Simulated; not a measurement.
# Sm, a composed functional: a self-consistent calculation at fixed positions

Program: an electronic-structure code (development build), plane waves with its own PAW datasets. The system is an isolated atom, molecule or cluster in a periodic box.

## Input

Lengths are in Å, energies in eV and positions fractional. Keys for the starting density, mixing and convergence are left out.

```yaml
crystal:
  lattice:
    - [10.778668, 0.0, 0.0]
    - [0.0, 10.758845, 0.0]
    - [0.0, 0.0, 10.277478]
  atoms:
    - { symbol: Sm, position: [0.828567, 0.776384, 0.707011] }
kpoints:
  mp_grid: { grid: [1, 1, 1], shift: [0.0, 0.0, 0.0] }
magnetization:
  spin_polarized: false
scf:
  occupations: { method: gaussian, width: 0.0107 }
  lower_state_search: "off"
hamiltonian:
  pseudopotentials: { kind: paw }
  xc: { exchange: { b88: 0.36, pbe: 0.64 }, correlation: lyp }
basis:
  ecutwfc: 420
```

## Result

- Free energy: -8240.8826 eV per cell, -8240.8826 eV per atom (its zero depends on the PAW datasets)
- Energy extrapolated to zero smearing: -8240.8826 eV per cell
- Valence electrons: 16
- k-points at the start of the run: 1
- Spin: not polarised

Electrons near each atom are the smooth valence density's integral over a sphere (radii in Å: Sm 1.40). The spheres may overlap, only waves up to 11 Å⁻¹ are summed, and the values aren't ionic charges.

| Atom | Electrons |
|---|---|
| Sm 1 | 13.60 |

Long-wave Fourier components of the smooth valence density, as its integral over the cell times exp(-iG·r), in electrons:

| h k l | d, Å | Re | Im |
|---|---|---|---|
| 1 0 0 | 10.779 | 7.06 | 13.1 |
| 0 1 0 | 10.759 | 2.46 | 14.7 |
| 0 0 1 | 10.277 | -3.95 | 14.3 |
| 1 1 0 | 7.615 | -11.1 | 8.58 |
| 1 -1 0 | 7.615 | 13.3 | -4.51 |
| 1 0 1 | 7.438 | -13.6 | 3.09 |
| 1 0 -1 | 7.438 | 10.1 | -9.63 |
| 0 1 1 | 7.432 | -13.8 | -1.45 |
| 0 1 -1 | 7.432 | 12.6 | -5.87 |
| 1 1 1 | 6.118 | -5.00 | -12.2 |
| 1 1 -1 | 6.118 | 10.6 | 7.87 |
| 1 -1 1 | 6.118 | 0.76 | 13.1 |
| 1 -1 -1 | 6.118 | -7.41 | -10.9 |
| 2 0 0 | 5.389 | -6.94 | 10.5 |

This state isn't known to be the ground state.
